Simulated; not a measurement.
# Tl3Pd3Gd3, r2SCAN +U: a self-consistent calculation at fixed positions

Program: an electronic-structure code (development build), plane waves with its own PAW datasets. The cell is strained, with displaced atoms. It was generated, and needn't be a real material.

## Input

Lengths are in Å, energies in eV and positions fractional. Keys for the starting density, mixing and convergence are left out.

```yaml
crystal:
  lattice:
    - [3.747642, 6.676095, -0.099484]
    - [-3.956807, 6.796856, 0.137712]
    - [-0.116277, 0.01082, 3.812549]
  atoms:
    - { symbol: Tl, position: [0.224068, 0.766232, 0.000844] }
    - { symbol: Tl, position: [0.761837, 0.99213, 0.988722] }
    - { symbol: Tl, position: [0.01189, 0.257503, 0.974389] }
    - { symbol: Pd, position: [0.023887, 0.991434, 0.503066] }
    - { symbol: Pd, position: [0.344537, 0.341411, 0.999135] }
    - { symbol: Pd, position: [0.643467, 0.695192, 0.024551] }
    - { symbol: Gd, position: [0.559526, 0.43598, 0.469022] }
    - { symbol: Gd, position: [0.407148, 0.985501, 0.43857] }
    - { symbol: Gd, position: [0.980231, 0.601083, 0.493279] }
kpoints:
  mp_grid: { grid: [3, 3, 5], shift: [0.0, 0.5, 0.0] }
magnetization:
  spin_polarized: true
scf:
  occupations: { method: fermi_dirac }
hamiltonian:
  pseudopotentials: { kind: paw }
  xc: r2scan
  hubbard:
    projectors: all-electron-ortho-atomic
    sites: [{ species: Gd, l: f, u_eff: 4.29 }]
basis:
  ecutwfc: 500
```

## Result

- Free energy: -83376.3191 eV per cell, -9264.0355 eV per atom (its zero depends on the PAW datasets)
- Energy extrapolated to zero smearing: -83376.2404 eV per cell
- Valence electrons: 147
- k-points at the start of the run: 23
- Spin: collinear
- Total spin moment of the cell: about 22.5 μB

Electrons near each atom are the smooth valence density's integral over a sphere (radii in Å: Tl 1.40, Pd 1.40, Gd 1.40). The spheres may overlap, only waves up to 11 Å⁻¹ are summed, and the values aren't ionic charges. The spin moments are the program's own, from other spheres that don't overlap.

| Atom | Electrons | Spin moment, μB |
|---|---|---|
| Tl 1 | 11.66 | 0.00 |
| Tl 2 | 11.48 | 0.01 |
| Tl 3 | 11.47 | 0.02 |
| Pd 4 | 17.63 | 0.01 |
| Pd 5 | 17.37 | -0.05 |
| Pd 6 | 17.46 | -0.04 |
| Gd 7 | 15.68 | 7.13 |
| Gd 8 | 15.75 | 7.11 |
| Gd 9 | 15.68 | 7.15 |

Long-wave Fourier components of the smooth valence density, as its integral over the cell times exp(-iG·r), in electrons:

| h k l | d, Å | Re | Im |
|---|---|---|---|
| 0 1 0 | 6.769 | 2.36 | 7.69 |
| 1 1 0 | 6.734 | 1.13 | -1.32 |
| 1 0 0 | 6.591 | -1.39 | -4.87 |
| 1 2 0 | 3.930 | 17.3 | -12.2 |
| 1 -1 0 | 3.845 | 22.0 | -6.74 |
| 2 1 0 | 3.826 | 12.6 | 0.10 |
| 0 0 1 | 3.807 | 3.36 | -7.44 |
| 0 1 1 | 3.401 | -3.85 | -2.95 |
| 0 2 0 | 3.385 | 12.4 | 7.41 |
| 1 0 -1 | 3.371 | -9.79 | -6.84 |
| 2 2 0 | 3.367 | 10.1 | 5.09 |
| 1 1 1 | 3.320 | -13.6 | 6.21 |
| 1 1 -1 | 3.308 | -6.88 | 0.96 |
| 2 0 0 | 3.296 | 20.5 | -1.31 |

This state isn't known to be the ground state.
